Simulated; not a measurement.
# Hg2P2O8Li2S, PBE: a self-consistent calculation at fixed positions

Program: an electronic-structure code (development build), plane waves with its own PAW datasets. The cell is a crystal's, with a point defect. It was generated, and needn't be a real material.

## Input

Lengths are in Å, energies in eV and positions fractional. Keys for the starting density, mixing and convergence are left out.

```yaml
crystal:
  lattice:
    - [4.674775, -0.006109, -0.025955]
    - [-0.006109, 4.659601, 0.025956]
    - [-0.045481, 0.045483, 8.180923]
  atoms:
    - { symbol: Hg, position: [0.500389, 0.000831, 0.155695] }
    - { symbol: Hg, position: [0.988814, 0.507351, 0.837756] }
    - { symbol: P, position: [0.003681, 0.496972, 0.259801] }
    - { symbol: P, position: [0.497652, 0.008487, 0.737329] }
    - { symbol: O, position: [0.189636, 0.321437, 0.14086] }
    - { symbol: O, position: [0.308904, 0.819848, 0.857936] }
    - { symbol: O, position: [0.817333, 0.681462, 0.13059] }
    - { symbol: O, position: [0.683987, 0.188616, 0.858016] }
    - { symbol: O, position: [0.20489, 0.692143, 0.366564] }
    - { symbol: O, position: [0.691156, 0.802357, 0.627582] }
    - { symbol: O, position: [0.808506, 0.295548, 0.371343] }
    - { symbol: O, position: [0.307369, 0.189754, 0.628303] }
    - { symbol: Li, position: [0.497215, 0.492989, 0.502525] }
    - { symbol: Li, position: [0.993856, 0.004815, 0.506766] }
    - { symbol: S, position: [0.9674, 0.926744, 0.011162] }
kpoints:
  mp_grid: { grid: [4, 4, 3], shift: [0.0, 0.5, 0.5] }
magnetization:
  spin_polarized: false
scf:
  occupations: { method: fermi_dirac }
  lower_state_search: "off"
hamiltonian:
  pseudopotentials: { kind: paw }
  xc: pbe
basis:
  ecutwfc: 420
```

## Result

- Free energy: -34986.7046 eV per cell, -2332.4470 eV per atom (its zero depends on the PAW datasets)
- Energy extrapolated to zero smearing: -34986.6772 eV per cell
- Valence electrons: 110
- k-points at the start of the run: 24
- Spin: not polarised

Electrons near each atom are the smooth valence density's integral over a sphere (radii in Å: Hg 1.40, P 1.39, O 0.95, Li 1.40, S 1.32). The spheres may overlap, only waves up to 11 Å⁻¹ are summed, and the values aren't ionic charges.

| Atom | Electrons |
|---|---|
| Hg 1 | 18.67 |
| Hg 2 | 18.72 |
| P 3 | 8.97 |
| P 4 | 9.30 |
| O 5 | 5.90 |
| O 6 | 5.89 |
| O 7 | 6.03 |
| O 8 | 5.90 |
| O 9 | 5.84 |
| O 10 | 5.82 |
| O 11 | 5.81 |
| O 12 | 5.93 |
| Li 13 | 3.44 |
| Li 14 | 3.45 |
| S 15 | 6.06 |

Long-wave Fourier components of the smooth valence density, as its integral over the cell times exp(-iG·r), in electrons:

| h k l | d, Å | Re | Im |
|---|---|---|---|
| 0 0 1 | 8.180 | 18.3 | 0.37 |
| 1 0 0 | 4.675 | 3.61 | 1.51 |
| 0 1 0 | 4.659 | 3.82 | 2.01 |
| 0 0 2 | 4.090 | -14.3 | -1.56 |
| 1 0 -1 | 4.078 | 4.96 | -7.61 |
| 0 1 1 | 4.068 | 2.55 | -6.65 |
| 1 0 1 | 4.039 | 2.21 | 10.3 |
| 0 1 -1 | 4.029 | 4.01 | 11.4 |
| 1 -1 0 | 3.304 | -29.2 | -2.11 |
| 1 1 0 | 3.296 | -29.0 | 1.84 |
| 1 0 -2 | 3.095 | 2.52 | -21.4 |
| 0 1 2 | 3.091 | 2.95 | -21.7 |
| 1 -1 -1 | 3.081 | -17.7 | -2.34 |
| 1 0 2 | 3.061 | 1.09 | 23.5 |

This state isn't known to be the ground state.
